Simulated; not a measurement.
# Rb3Au3Sb2, r2SCAN: a self-consistent calculation at fixed positions

Program: an electronic-structure code (development build), plane waves with its own PAW datasets. The cell is strained, with displaced atoms. It was generated, and needn't be a real material.

## Input

Lengths are in Å, energies in eV and positions fractional. Keys for the starting density, mixing and convergence are left out.

```yaml
crystal:
  lattice:
    - [3.153211, 5.671397, -0.04195]
    - [-3.391983, 5.809252, -0.083296]
    - [-3.265996, 1.901222, 7.342856]
  atoms:
    - { symbol: Rb, position: [0.464336, 0.031533, 0.47993] }
    - { symbol: Rb, position: [0.092893, 0.815784, 0.260354] }
    - { symbol: Rb, position: [0.929436, 0.164116, 0.749588] }
    - { symbol: Au, position: [0.505705, 0.529877, 0.986512] }
    - { symbol: Au, position: [0.981084, 0.544751, 0.993312] }
    - { symbol: Au, position: [0.502048, 0.992579, 0.974557] }
    - { symbol: Sb, position: [0.228065, 0.514846, 0.724929] }
    - { symbol: Sb, position: [0.745426, 0.478864, 0.264746] }
kpoints:
  mp_grid: { grid: [4, 4, 3], shift: [0.0, 0.5, 0.5] }
magnetization:
  spin_polarized: false
scf:
  occupations: { method: fermi_dirac }
  lower_state_search: "off"
hamiltonian:
  pseudopotentials: { kind: paw }
  xc: r2scan
basis:
  ecutwfc: 500
```

## Result

- Free energy: -62326.6964 eV per cell, -7790.8371 eV per atom (its zero depends on the PAW datasets)
- Energy extrapolated to zero smearing: -62326.6962 eV per cell
- Valence electrons: 114
- k-points at the start of the run: 24
- Spin: not polarised

Electrons near each atom are the smooth valence density's integral over a sphere (radii in Å: Rb 1.40, Au 1.40, Sb 1.40). The spheres may overlap, only waves up to 11 Å⁻¹ are summed, and the values aren't ionic charges.

| Atom | Electrons |
|---|---|
| Rb 1 | 7.44 |
| Rb 2 | 7.47 |
| Rb 3 | 7.47 |
| Au 4 | 17.83 |
| Au 5 | 17.81 |
| Au 6 | 17.77 |
| Sb 7 | 13.12 |
| Sb 8 | 13.20 |

Long-wave Fourier components of the smooth valence density, as its integral over the cell times exp(-iG·r), in electrons:

| h k l | d, Å | Re | Im |
|---|---|---|---|
| 0 0 1 | 7.383 | 40.7 | 3.96 |
| 1 1 0 | 5.582 | -10.5 | -1.64 |
| 0 1 1 | 5.569 | -10.7 | 9.81 |
| 1 0 0 | 5.413 | -9.85 | 0.50 |
| 0 1 0 | 5.174 | -27.3 | 6.80 |
| 1 1 1 | 5.049 | -26.7 | -5.89 |
| 1 0 -1 | 4.986 | -27.4 | 5.00 |
| 1 1 -1 | 4.027 | 5.87 | 1.22 |
| 0 1 2 | 3.958 | 6.17 | 10.3 |
| 1 0 1 | 3.931 | 6.25 | 4.35 |
| 0 0 2 | 3.691 | 14.7 | 8.42 |
| 0 1 -1 | 3.554 | -21.1 | 6.94 |
| 1 0 -2 | 3.470 | -21.9 | 7.66 |
| 1 1 2 | 3.470 | -21.6 | -4.31 |

This state isn't known to be the ground state.
